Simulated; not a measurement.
# O3PbTi, PBE: a self-consistent calculation at fixed positions

Program: an electronic-structure code (development build), plane waves with its own PAW datasets. The cell is strained, with displaced atoms. It was generated, and needn't be a real material.

## Input

Lengths are in Å, energies in eV and positions fractional. Keys for the starting density, mixing and convergence are left out.

```yaml
crystal:
  lattice:
    - [3.87374951, 0.01638686, 0.01217992]
    - [0.01638686, 3.95991091, -0.02582484]
    - [0.01290031, -0.02735228, 4.14571422]
  atoms:
    - { symbol: O, position: [0.52193867, 0.99589767, 0.62439724] }
    - { symbol: O, position: [0.02442563, 0.49685175, 0.61860362] }
    - { symbol: O, position: [0.49527024, 0.51484353, 0.12548917] }
    - { symbol: Pb, position: [0.00580251, 0.96948304, 0.00343648] }
    - { symbol: Ti, position: [0.489443, 0.53359142, 0.53775256] }
kpoints:
  mp_grid: { grid: [5, 5, 4], shift: [0.0, 0.5, 0.5] }
magnetization:
  spin_polarized: false
scf:
  occupations: { method: fermi_dirac }
  lower_state_search: "off"
hamiltonian:
  pseudopotentials: { kind: paw }
  xc: pbe
basis:
  ecutwfc: 420
```

## Result

- Free energy: -16112.2293 eV per cell, -3222.4459 eV per atom (its zero depends on the PAW datasets)
- Energy extrapolated to zero smearing: -16112.2293 eV per cell
- Valence electrons: 44
- k-points at the start of the run: 50
- Spin: not polarised

Electrons near each atom are the smooth valence density's integral over a sphere (radii in Å: O 0.95, Pb 1.40, Ti 1.40). The spheres may overlap, only waves up to 11 Å⁻¹ are summed, and the values aren't ionic charges.

| Atom | Electrons |
|---|---|
| O 1 | 5.71 |
| O 2 | 5.73 |
| O 3 | 5.74 |
| Pb 4 | 11.85 |
| Ti 5 | 12.40 |

Long-wave Fourier components of the smooth valence density, as the integral over the cell of the density times exp(-iG·r), in electrons:

| h k l | d, Å | Re | Im |
|---|---|---|---|
| 0 0 1 | 4.145 | -2.80 | 5.32 |
| 0 1 0 | 3.959 | -4.32 | 4.10 |
| 1 0 0 | 3.874 | -4.36 | -1.16 |
| 0 1 -1 | 2.882 | 10.8 | -1.27 |
| 0 1 1 | 2.845 | 10.5 | 1.61 |
| 1 0 1 | 2.839 | 10.6 | 1.35 |
| 1 0 -1 | 2.821 | 10.4 | -1.01 |
| 1 1 0 | 2.781 | 9.25 | 0.85 |
| 1 -1 0 | 2.757 | 8.93 | 2.32 |
| 1 1 -1 | 2.314 | 8.23 | 7.24 |
| 1 -1 1 | 2.311 | 6.71 | -9.73 |
| 1 1 1 | 2.304 | 7.03 | -5.56 |
| 1 -1 -1 | 2.281 | 8.45 | 3.02 |
| 0 0 2 | 2.073 | 9.23 | -12.1 |

This state isn't known to be the ground state.
